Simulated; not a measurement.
# LiAs, PBE: a self-consistent calculation at fixed positions

Program: an electronic-structure code (development build), plane waves with its own PAW datasets. The cell is a known structure type with other elements put in, then strained and with its atoms displaced. It was generated, and needn't be a real material.

## Input

Lengths are in Å, energies in eV and positions fractional. Keys for the starting density, mixing and convergence are left out.

```yaml
crystal:
  lattice:
    - [0.023822, 2.54159, 2.633019]
    - [2.624416, 0.01458, 2.642261]
    - [2.59072, 2.517136, 0.048276]
  atoms:
    - { symbol: Li, position: [0.550138, 0.528369, 0.45216] }
    - { symbol: As, position: [0.002462, 0.055664, 0.004155] }
kpoints:
  mp_grid: { grid: [6, 6, 6], shift: [0.0, 0.0, 0.5] }
magnetization:
  spin_polarized: false
scf:
  occupations: { method: fermi_dirac }
  lower_state_search: "off"
hamiltonian:
  pseudopotentials: { kind: paw }
  xc: pbe
basis:
  ecutwfc: 420
```

## Result

- Free energy: -5060.7389 eV per cell, -2530.3694 eV per atom (its zero depends on the PAW datasets)
- Energy extrapolated to zero smearing: -5060.7156 eV per cell
- Valence electrons: 18
- k-points at the start of the run: 108
- Spin: not polarised

Electrons near each atom are the smooth valence density's integral over a sphere (radii in Å: Li 1.40, As 1.40). The spheres may overlap, only waves up to 11 Å⁻¹ are summed, and the values aren't ionic charges.

| Atom | Electrons |
|---|---|
| Li 1 | 3.06 |
| As 2 | 13.80 |

Long-wave Fourier components of the smooth valence density, as its integral over the cell times exp(-iG·r), in electrons:

| h k l | d, Å | Re | Im |
|---|---|---|---|
| 1 1 1 | 3.007 | 7.43 | -3.47 |
| 0 1 0 | 2.985 | 7.53 | -3.09 |
| 1 0 0 | 2.972 | 8.18 | 0.43 |
| 0 0 1 | 2.934 | 8.10 | -0.82 |
| 1 1 0 | 2.613 | 9.95 | -4.04 |
| 0 1 1 | 2.595 | 10.0 | -3.08 |
| 1 0 1 | 2.522 | 10.4 | -0.39 |
| 1 2 1 | 1.862 | 6.21 | -4.98 |
| 2 1 1 | 1.829 | 7.20 | -3.26 |
| 1 0 -1 | 1.821 | 7.63 | -0.74 |
| 1 -1 0 | 1.812 | 7.46 | 1.92 |
| 1 1 2 | 1.805 | 7.24 | -2.45 |
| 0 1 -1 | 1.801 | 7.31 | -2.68 |
| 2 2 1 | 1.585 | 2.99 | -2.96 |

This state isn't known to be the ground state.
